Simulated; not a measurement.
# Er4Zn2P4, PBE: a self-consistent calculation at fixed positions

Program: an electronic-structure code (development build), plane waves with its own PAW datasets. The cell is a known structure type with other elements put in, then strained and with its atoms displaced. It was generated, and needn't be a real material.

## Input

Lengths are in Å, energies in eV and positions fractional. Keys for the starting density, mixing and convergence are left out.

```yaml
crystal:
  lattice:
    - [4.109926, -0.048436, 0.134804]
    - [2.14728, -7.462175, 0.134757]
    - [-0.235578, 0.061758, -6.863671]
  atoms:
    - { symbol: Er, position: [0.712924, 0.60354, 0.501574] }
    - { symbol: Er, position: [0.310796, 0.419854, 0.016178] }
    - { symbol: Er, position: [0.550676, 0.930064, 0.18255] }
    - { symbol: Er, position: [0.485518, 0.083934, 0.678829] }
    - { symbol: Zn, position: [0.913348, 0.152668, 0.366635] }
    - { symbol: Zn, position: [0.042351, 0.845143, 0.855148] }
    - { symbol: P, position: [0.988121, 0.11468, 0.983443] }
    - { symbol: P, position: [0.991476, 0.888801, 0.511246] }
    - { symbol: P, position: [0.695446, 0.661344, 0.930679] }
    - { symbol: P, position: [0.299287, 0.309388, 0.409211] }
kpoints:
  mp_grid: { grid: [5, 3, 3], shift: [0.0, 0.0, 0.5] }
magnetization:
  spin_polarized: false
scf:
  occupations: { method: fermi_dirac }
  lower_state_search: "off"
hamiltonian:
  pseudopotentials: { kind: paw }
  xc: pbe
basis:
  ecutwfc: 420
```

## Result

- Free energy: -58013.6586 eV per cell, -5801.3659 eV per atom (its zero depends on the PAW datasets)
- Energy extrapolated to zero smearing: -58012.5879 eV per cell
- Valence electrons: 132
- k-points at the start of the run: 23
- Spin: not polarised

Electrons near each atom are the smooth valence density's integral over a sphere (radii in Å: Er 1.40, Zn 1.40, P 1.39). The spheres may overlap, only waves up to 11 Å⁻¹ are summed, and the values aren't ionic charges.

| Atom | Electrons |
|---|---|
| Er 1 | 19.98 |
| Er 2 | 20.00 |
| Er 3 | 20.21 |
| Er 4 | 20.29 |
| Zn 5 | 11.71 |
| Zn 6 | 11.70 |
| P 7 | 4.75 |
| P 8 | 4.88 |
| P 9 | 4.65 |
| P 10 | 4.75 |

Long-wave Fourier components of the smooth valence density, as its integral over the cell times exp(-iG·r), in electrons:

| h k l | d, Å | Re | Im |
|---|---|---|---|
| 0 1 0 | 7.436 | 17.5 | 0.56 |
| 0 0 1 | 6.851 | -0.87 | -1.27 |
| 0 1 -1 | 5.082 | -1.01 | -2.15 |
| 0 1 1 | 4.997 | -4.03 | 0.28 |
| 1 1 0 | 3.978 | -24.8 | 8.69 |
| 1 0 0 | 3.931 | -21.7 | 7.35 |
| 0 2 0 | 3.718 | 22.9 | -4.30 |
| 1 1 -1 | 3.549 | 15.2 | 24.9 |
| 1 0 -1 | 3.501 | -8.76 | -29.6 |
| 0 0 2 | 3.426 | 15.1 | -5.85 |
| 1 1 1 | 3.341 | -8.26 | 27.6 |
| 1 0 1 | 3.325 | 5.68 | -25.9 |
| 0 2 -1 | 3.291 | -8.20 | 44.3 |
| 0 2 1 | 3.245 | 18.6 | 38.8 |

This state isn't known to be the ground state.
